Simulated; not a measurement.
# Ba2In4P4, a composed functional: a self-consistent calculation at fixed positions

Program: an electronic-structure code (development build), plane waves with its own PAW datasets. The cell is a known structure type with other elements put in, then strained and with its atoms displaced. It was generated, and needn't be a real material.

## Input

Lengths are in Å, energies in eV and positions fractional. Keys for the starting density, mixing and convergence are left out.

```yaml
crystal:
  lattice:
    - [2.087251, 3.604067, -0.026914]
    - [-2.074908, 3.596941, 0.008636]
    - [-0.154649, -0.045905, 18.130032]
  atoms:
    - { symbol: Ba, position: [0.986438, 0.030944, 0.504319] }
    - { symbol: Ba, position: [0.94265, 0.018342, 0.010645] }
    - { symbol: In, position: [0.641952, 0.664233, 0.326691] }
    - { symbol: In, position: [0.316203, 0.377398, 0.823417] }
    - { symbol: In, position: [0.729156, 0.656129, 0.18674] }
    - { symbol: In, position: [0.311757, 0.364005, 0.667477] }
    - { symbol: P, position: [0.288723, 0.338778, 0.379718] }
    - { symbol: P, position: [0.666177, 0.639555, 0.883683] }
    - { symbol: P, position: [0.360637, 0.31702, 0.106074] }
    - { symbol: P, position: [0.679641, 0.729817, 0.602965] }
kpoints:
  mp_grid: { grid: [5, 5, 1], shift: [0.5, 0.0, 0.0] }
magnetization:
  spin_polarized: false
scf:
  occupations: { method: fermi_dirac }
  lower_state_search: "off"
hamiltonian:
  pseudopotentials: { kind: paw }
  xc:
    exchange: { pbe: { weight: 1.0, kappa: 1.046, mu: 0.2011 } }
    correlation: lyp
basis:
  ecutwfc: 420
```

## Result

- Free energy: -37212.8960 eV per cell, -3721.2896 eV per atom (its zero depends on the PAW datasets)
- Energy extrapolated to zero smearing: -37212.8950 eV per cell
- Valence electrons: 92
- k-points at the start of the run: 13
- Spin: not polarised

Electrons near each atom are the smooth valence density's integral over a sphere (radii in Å: Ba 1.40, In 1.40, P 1.39). The spheres may overlap, only waves up to 11 Å⁻¹ are summed, and the values aren't ionic charges.

| Atom | Electrons |
|---|---|
| Ba 1 | 7.47 |
| Ba 2 | 7.47 |
| In 3 | 11.63 |
| In 4 | 11.51 |
| In 5 | 11.48 |
| In 6 | 11.52 |
| P 7 | 4.58 |
| P 8 | 4.53 |
| P 9 | 4.55 |
| P 10 | 4.64 |

Long-wave Fourier components of the smooth valence density, as its integral over the cell times exp(-iG·r), in electrons:

| h k l | d, Å | Re | Im |
|---|---|---|---|
| 0 0 1 | 18.128 | -1.59 | -1.10 |
| 0 0 2 | 9.064 | -8.50 | -0.83 |
| 0 0 3 | 6.043 | 0.74 | 2.62 |
| 0 0 4 | 4.532 | -11.7 | -4.66 |
| 0 0 5 | 3.626 | 3.60 | -3.62 |
| 1 0 0 | 3.608 | -9.39 | 1.48 |
| 1 1 0 | 3.600 | -13.6 | 2.97 |
| 0 1 0 | 3.598 | -16.7 | 0.65 |
| 1 0 -1 | 3.551 | -21.2 | 2.26 |
| 0 1 1 | 3.537 | 17.9 | -2.60 |
| 1 1 -1 | 3.535 | 22.0 | 0.23 |
| 1 1 1 | 3.528 | -20.3 | 5.06 |
| 1 0 1 | 3.527 | 23.0 | 1.54 |
| 0 1 -1 | 3.521 | -18.9 | 1.40 |

This state isn't known to be the ground state.
